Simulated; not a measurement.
# NaBr3Be2F8, a composed functional: a self-consistent calculation at fixed positions

Program: an electronic-structure code (development build), plane waves with its own PAW datasets. The cell is a known structure type with other elements put in, at an estimated volume. It was generated, and needn't be a real material.

## Input

Lengths are in Å, energies in eV and positions fractional. Keys for the starting density, mixing and convergence are left out.

```yaml
crystal:
  lattice:
    - [5.486839, 0.0, 0.0]
    - [-2.743419, 4.751744, 0.0]
    - [0.0, 0.0, 7.14187]
  atoms:
    - { symbol: Na, position: [0.0, 0.0, 0.0] }
    - { symbol: Br, position: [0.0, 0.0, 0.5] }
    - { symbol: Br, position: [0.3333, 0.6667, 0.145] }
    - { symbol: Br, position: [0.6667, 0.3333, 0.855] }
    - { symbol: Be, position: [0.3333, 0.6667, 0.743] }
    - { symbol: Be, position: [0.6667, 0.3333, 0.257] }
    - { symbol: F, position: [0.3333, 0.6667, 0.542] }
    - { symbol: F, position: [0.6667, 0.3333, 0.458] }
    - { symbol: F, position: [0.188, 0.812, 0.827] }
    - { symbol: F, position: [0.188, 0.376, 0.827] }
    - { symbol: F, position: [0.624, 0.812, 0.827] }
    - { symbol: F, position: [0.812, 0.188, 0.173] }
    - { symbol: F, position: [0.376, 0.188, 0.173] }
    - { symbol: F, position: [0.812, 0.624, 0.173] }
kpoints:
  mp_grid: { grid: [4, 4, 3], shift: [0.0, 0.0, 0.5] }
magnetization:
  spin_polarized: false
scf:
  occupations: { method: fermi_dirac }
  lower_state_search: "off"
hamiltonian:
  pseudopotentials: { kind: paw }
  xc:
    exchange: { pbe: { weight: 1.0, kappa: 1.125, mu: 0.1297 } }
    correlation: lyp
basis:
  ecutwfc: 420
```

## Result

- Free energy: -16268.9845 eV per cell, -1162.0703 eV per atom (its zero depends on the PAW datasets)
- Energy extrapolated to zero smearing: -16268.6677 eV per cell
- Valence electrons: 90
- k-points at the start of the run: 17
- Spin: not polarised

Electrons near each atom are the smooth valence density's integral over a sphere (radii in Å: Na 1.40, Br 1.40, Be 1.31, F 0.96). The spheres may overlap, only waves up to 11 Å⁻¹ are summed, and the values aren't ionic charges.

| Atom | Electrons |
|---|---|
| Na 1 | 8.70 |
| Br 2 | 5.55 |
| Br 3 | 5.61 |
| Br 4 | 5.61 |
| Be 5 | 7.28 |
| Be 6 | 7.28 |
| F 7 | 6.73 |
| F 8 | 6.73 |
| F 9 | 6.71 |
| F 10 | 6.71 |
| F 11 | 6.71 |
| F 12 | 6.71 |
| F 13 | 6.71 |
| F 14 | 6.71 |

Long-wave Fourier components of the smooth valence density, as its integral over the cell times exp(-iG·r), in electrons:

| h k l | d, Å | Re | Im |
|---|---|---|---|
| 0 0 1 | 7.142 | 15.1 | 0.00 |
| 1 0 0 | 4.752 | 0.85 | 0.00 |
| 0 1 0 | 4.752 | 0.85 | 0.00 |
| 1 -1 0 | 4.752 | 0.83 | 0.00 |
| 1 0 1 | 3.956 | 18.3 | 0.00 |
| 1 0 -1 | 3.956 | -4.03 | 0.00 |
| 0 1 1 | 3.956 | -4.03 | 0.00 |
| 0 1 -1 | 3.956 | 18.3 | 0.00 |
| 1 -1 1 | 3.956 | -4.02 | 0.00 |
| 1 -1 -1 | 3.956 | 18.4 | 0.00 |
| 0 0 2 | 3.571 | -2.18 | 0.00 |
| 0 1 2 | 2.855 | 3.96 | 0.00 |
| 0 1 -2 | 2.855 | 6.27 | 0.00 |
| 1 0 2 | 2.855 | 6.27 | 0.00 |

This state isn't known to be the ground state.
